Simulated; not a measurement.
# S8Lu4Cd2, PBE: a self-consistent calculation at fixed positions

Program: an electronic-structure code (development build), plane waves with its own PAW datasets. The cell matches entry 1537166 of the Crystallography Open Database, at 1.030 times its volume per atom.

## Input

Lengths are in Å, energies in eV and positions fractional. Keys for the starting density, mixing and convergence are left out.

```yaml
crystal:
  lattice:
    - [0.0, 5.527569, 5.527569]
    - [5.527569, 0.0, 5.527569]
    - [5.527569, 5.527569, 0.0]
  atoms:
    - { symbol: S, position: [0.378, 0.378, 0.378] }
    - { symbol: S, position: [0.384, 0.872, 0.872] }
    - { symbol: S, position: [0.378, 0.378, 0.866] }
    - { symbol: S, position: [0.872, 0.384, 0.872] }
    - { symbol: S, position: [0.866, 0.378, 0.378] }
    - { symbol: S, position: [0.872, 0.872, 0.872] }
    - { symbol: S, position: [0.378, 0.866, 0.378] }
    - { symbol: S, position: [0.872, 0.872, 0.384] }
    - { symbol: Lu, position: [0.625, 0.625, 0.625] }
    - { symbol: Lu, position: [0.125, 0.625, 0.625] }
    - { symbol: Lu, position: [0.625, 0.625, 0.125] }
    - { symbol: Lu, position: [0.625, 0.125, 0.625] }
    - { symbol: Cd, position: [0.0, 0.0, 0.0] }
    - { symbol: Cd, position: [0.25, 0.25, 0.25] }
kpoints:
  mp_grid: { grid: [3, 3, 3], shift: [0.0, 0.0, 0.0] }
magnetization:
  spin_polarized: false
scf:
  occupations: { method: fermi_dirac }
  lower_state_search: "off"
hamiltonian:
  pseudopotentials: { kind: paw }
  xc: pbe
basis:
  ecutwfc: 420
```

## Result

- Free energy: -82677.6432 eV per cell, -5905.5459 eV per atom (its zero depends on the PAW datasets)
- Energy extrapolated to zero smearing: -82677.6427 eV per cell
- Valence electrons: 188
- k-points at the start of the run: 4
- Spin: not polarised

Electrons near each atom are the smooth valence density's integral over a sphere (radii in Å: S 1.32, Lu 1.40, Cd 1.40). The spheres may overlap, only waves up to 11 Å⁻¹ are summed, and the values aren't ionic charges.

| Atom | Electrons |
|---|---|
| S 1 | 5.43 |
| S 2 | 5.43 |
| S 3 | 5.43 |
| S 4 | 5.43 |
| S 5 | 5.43 |
| S 6 | 5.43 |
| S 7 | 5.43 |
| S 8 | 5.43 |
| Lu 9 | 22.81 |
| Lu 10 | 22.81 |
| Lu 11 | 22.81 |
| Lu 12 | 22.81 |
| Cd 13 | 18.84 |
| Cd 14 | 18.84 |

Long-wave Fourier components of the smooth valence density, as its integral over the cell times exp(-iG·r), in electrons:

| h k l | d, Å | Re | Im |
|---|---|---|---|
| 1 1 1 | 6.383 | -14.6 | -14.6 |
| 0 0 1 | 6.383 | -14.6 | 14.6 |
| 0 1 0 | 6.383 | -14.6 | 14.6 |
| 1 0 0 | 6.383 | -14.6 | 14.6 |
| 1 1 2 | 3.909 | 30.9 | 0.00 |
| 1 -1 0 | 3.909 | 30.9 | 0.00 |
| 0 1 -1 | 3.909 | 30.9 | 0.00 |
| 1 0 -1 | 3.909 | 30.9 | 0.00 |
| 1 2 1 | 3.909 | 30.9 | 0.00 |
| 2 1 1 | 3.909 | 30.9 | 0.00 |
| 1 -1 1 | 3.333 | 39.8 | -39.8 |
| 1 -1 -1 | 3.333 | 39.8 | 39.8 |
| 0 2 1 | 3.333 | 39.8 | 39.8 |
| 1 2 2 | 3.333 | 39.8 | -39.8 |

This state isn't known to be the ground state.
